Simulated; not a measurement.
# H8F2N2, r2SCAN: a self-consistent calculation at fixed positions

Program: an electronic-structure code (development build), plane waves with its own PAW datasets. The cell is strained, with displaced atoms. It was generated, and needn't be a real material.

## Input

Lengths are in Å, energies in eV and positions fractional. Keys for the starting density, mixing and convergence are left out.

```yaml
crystal:
  lattice:
    - [2.325473, 3.898698, -0.108567]
    - [-2.270863, 3.867169, -0.071258]
    - [-0.06021, -0.167548, 6.864874]
  atoms:
    - { symbol: H, position: [0.449614, 0.088115, 0.448908] }
    - { symbol: H, position: [0.91068, 0.572967, 0.932288] }
    - { symbol: H, position: [0.475754, 0.424818, 0.431793] }
    - { symbol: H, position: [0.546953, 0.899385, 0.920172] }
    - { symbol: H, position: [0.099805, 0.43833, 0.407621] }
    - { symbol: H, position: [0.527483, 0.563757, 0.935667] }
    - { symbol: H, position: [0.360786, 0.309308, 0.22468] }
    - { symbol: H, position: [0.637853, 0.694977, 0.733421] }
    - { symbol: F, position: [0.321071, 0.327111, 0.985552] }
    - { symbol: F, position: [0.656962, 0.641532, 0.48623] }
    - { symbol: "N", position: [0.33274, 0.322946, 0.379719] }
    - { symbol: "N", position: [0.682548, 0.613222, 0.878598] }
kpoints:
  mp_grid: { grid: [5, 5, 3], shift: [0.0, 0.0, 0.5] }
magnetization:
  spin_polarized: false
scf:
  occupations: { method: gaussian, width: 0.0688 }
  lower_state_search: "off"
hamiltonian:
  pseudopotentials: { kind: paw }
  xc: r2scan
basis:
  ecutwfc: 500
```

## Result

- Free energy: -2520.4206 eV per cell, -210.0351 eV per atom (its zero depends on the PAW datasets)
- Energy extrapolated to zero smearing: -2520.4206 eV per cell
- Valence electrons: 32
- k-points at the start of the run: 38
- Spin: not polarised

Electrons near each atom are the smooth valence density's integral over a sphere (radii in Å: H 0.66, F 0.96, N 1.02). The spheres may overlap, only waves up to 11 Å⁻¹ are summed, and the values aren't ionic charges.

| Atom | Electrons |
|---|---|
| H 1 | 0.90 |
| H 2 | 0.95 |
| H 3 | 0.99 |
| H 4 | 0.74 |
| H 5 | 1.07 |
| H 6 | 1.10 |
| H 7 | 0.85 |
| H 8 | 0.89 |
| F 9 | 6.72 |
| F 10 | 6.73 |
| N 11 | 5.75 |
| N 12 | 5.67 |

Long-wave Fourier components of the smooth valence density, as its integral over the cell times exp(-iG·r), in electrons:

| h k l | d, Å | Re | Im |
|---|---|---|---|
| 0 0 1 | 6.859 | 0.00 | 0.05 |
| 1 0 0 | 3.977 | -12.2 | -0.29 |
| 0 1 0 | 3.931 | -13.5 | -1.66 |
| 1 1 0 | 3.879 | -11.1 | -1.47 |
| 1 0 -1 | 3.499 | 6.33 | -4.50 |
| 1 1 -1 | 3.447 | -6.35 | 3.89 |
| 0 0 2 | 3.429 | 13.2 | 12.2 |
| 0 1 -1 | 3.425 | 5.02 | -3.56 |
| 0 1 1 | 3.396 | -4.91 | -4.82 |
| 1 0 1 | 3.385 | -4.20 | -4.17 |
| 1 1 1 | 3.310 | 4.25 | 4.94 |
| 1 0 -2 | 2.648 | -5.34 | 4.02 |
| 1 1 -2 | 2.632 | -5.31 | 3.53 |
| 0 1 -2 | 2.597 | -6.62 | 4.78 |

This state isn't known to be the ground state.
